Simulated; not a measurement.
# CdK2Se2O6, r2SCAN with spin-orbit coupling: a self-consistent calculation at fixed positions

Program: an electronic-structure code (development build), plane waves with its own PAW datasets. The cell is a known structure type with other elements put in, at an estimated volume. It was generated, and needn't be a real material.

## Input

Lengths are in Å, energies in eV and positions fractional. Keys for the starting density, mixing and convergence are left out.

```yaml
crystal:
  lattice:
    - [5.577566, 0.0, 0.0]
    - [-2.788783, 4.830318, 0.0]
    - [-2.788783, 1.610106, 6.359228]
  atoms:
    - { symbol: Cd, position: [0.0, 0.0, 0.0] }
    - { symbol: K, position: [0.8038, 0.1962, 0.4113] }
    - { symbol: K, position: [0.1962, 0.8038, 0.5887] }
    - { symbol: Se, position: [0.62695, 0.37305, 0.88075] }
    - { symbol: Se, position: [0.37305, 0.62695, 0.11925] }
    - { symbol: O, position: [0.74441, 0.25559, 0.77203] }
    - { symbol: O, position: [0.74441, 0.71679, 0.77203] }
    - { symbol: O, position: [0.28321, 0.25559, 0.77203] }
    - { symbol: O, position: [0.25559, 0.74441, 0.22797] }
    - { symbol: O, position: [0.71679, 0.74441, 0.22797] }
    - { symbol: O, position: [0.25559, 0.28321, 0.22797] }
kpoints:
  mp_grid: { grid: [4, 4, 3], shift: [0.0, 0.0, 0.0] }
magnetization:
  noncollinear: true
  spin_orbit: true
scf:
  occupations: { method: fermi_dirac }
hamiltonian:
  pseudopotentials: { kind: paw_fr }
  xc: r2scan
basis:
  ecutwfc: 500
```

## Result

- Free energy: -25704.4640 eV per cell, -2336.7695 eV per atom (its zero depends on the PAW datasets)
- Energy extrapolated to zero smearing: -25704.4640 eV per cell
- Valence electrons: 106
- k-points at the start of the run: 17
- Spin: spinor wavefunctions, with every site's spin moment under 0.01 μB

Electrons near each atom are the smooth valence density's integral over a sphere (radii in Å: Cd 1.40, K 1.40, Se 1.40, O 0.95). The spheres may overlap, only waves up to 11 Å⁻¹ are summed, and the values aren't ionic charges.

| Atom | Electrons |
|---|---|
| Cd 1 | 18.75 |
| K 2 | 7.83 |
| K 3 | 7.83 |
| Se 4 | 17.60 |
| Se 5 | 17.60 |
| O 6 | 5.86 |
| O 7 | 5.86 |
| O 8 | 5.86 |
| O 9 | 5.86 |
| O 10 | 5.86 |
| O 11 | 5.86 |

Long-wave Fourier components of the smooth valence density, as its integral over the cell times exp(-iG·r), in electrons:

| h k l | d, Å | Re | Im |
|---|---|---|---|
| 0 0 1 | 6.359 | 30.6 | 0.00 |
| 0 1 0 | 4.683 | -0.20 | 0.00 |
| 1 0 0 | 4.683 | -0.20 | 0.00 |
| 1 -1 -1 | 4.683 | -0.22 | 0.00 |
| 0 1 1 | 4.309 | 15.6 | 0.00 |
| 1 0 -1 | 4.309 | 15.6 | 0.00 |
| 1 -1 0 | 4.309 | 15.6 | 0.00 |
| 0 1 -1 | 3.394 | -15.8 | 0.00 |
| 1 0 1 | 3.394 | -15.8 | 0.00 |
| 1 -1 -2 | 3.394 | -15.8 | 0.00 |
| 0 0 2 | 3.180 | -6.52 | 0.00 |
| 0 1 2 | 2.994 | 42.1 | 0.00 |
| 1 0 -2 | 2.994 | 42.1 | 0.00 |
| 1 -1 1 | 2.994 | 42.1 | 0.00 |

This state isn't known to be the ground state.
